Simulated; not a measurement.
# Pb2F2I2, r2SCAN: a self-consistent calculation at fixed positions

Program: an electronic-structure code (development build), plane waves with its own PAW datasets. The cell is a known structure type with other elements put in, at an estimated volume. It was generated, and needn't be a real material.

## Input

Lengths are in Å, energies in eV and positions fractional. Keys for the starting density, mixing and convergence are left out.

```yaml
crystal:
  lattice:
    - [4.377428, 0.0, 0.0]
    - [0.0, 4.377428, 0.0]
    - [0.0, 0.0, 7.948487]
  atoms:
    - { symbol: Pb, position: [0.0, 0.5, 0.195] }
    - { symbol: Pb, position: [0.5, 0.0, 0.805] }
    - { symbol: F, position: [0.0, 0.0, 0.0] }
    - { symbol: F, position: [0.5, 0.5, 0.0] }
    - { symbol: I, position: [0.0, 0.5, 0.65] }
    - { symbol: I, position: [0.5, 0.0, 0.35] }
kpoints:
  mp_grid: { grid: [4, 4, 3], shift: [0.0, 0.0, 0.5] }
magnetization:
  spin_polarized: false
scf:
  occupations: { method: fermi_dirac }
  lower_state_search: "off"
hamiltonian:
  pseudopotentials: { kind: paw }
  xc: r2scan
basis:
  ecutwfc: 500
```

## Result

- Free energy: -40521.1376 eV per cell, -6753.5229 eV per atom (its zero depends on the PAW datasets)
- Energy extrapolated to zero smearing: -40521.1376 eV per cell
- Valence electrons: 76
- k-points at the start of the run: 12
- Spin: not polarised

Electrons near each atom are the smooth valence density's integral over a sphere (radii in Å: Pb 1.40, F 0.96, I 1.40). The spheres may overlap, only waves up to 11 Å⁻¹ are summed, and the values aren't ionic charges.

| Atom | Electrons |
|---|---|
| Pb 1 | 11.70 |
| Pb 2 | 11.70 |
| F 3 | 6.67 |
| F 4 | 6.67 |
| I 5 | 15.14 |
| I 6 | 15.14 |

Long-wave Fourier components of the smooth valence density, as its integral over the cell times exp(-iG·r), in electrons:

| h k l | d, Å | Re | Im |
|---|---|---|---|
| 0 0 1 | 7.949 | 3.70 | 0.00 |
| 0 0 2 | 3.974 | -9.72 | 0.00 |
| 0 1 1 | 3.834 | 0.00 | -2.51 |
| 0 1 -1 | 3.834 | 0.00 | 2.51 |
| 1 0 1 | 3.834 | 0.00 | 2.51 |
| 1 0 -1 | 3.834 | 0.00 | -2.51 |
| 1 1 0 | 3.095 | -24.8 | 0.00 |
| 1 -1 0 | 3.095 | -24.8 | 0.00 |
| 0 1 2 | 2.942 | 0.00 | 28.2 |
| 0 1 -2 | 2.942 | 0.00 | -28.2 |
| 1 0 2 | 2.942 | 0.00 | -28.2 |
| 1 0 -2 | 2.942 | 0.00 | 28.2 |
| 1 1 1 | 2.884 | 17.5 | 0.00 |
| 1 1 -1 | 2.884 | 17.5 | 0.00 |

This state isn't known to be the ground state.
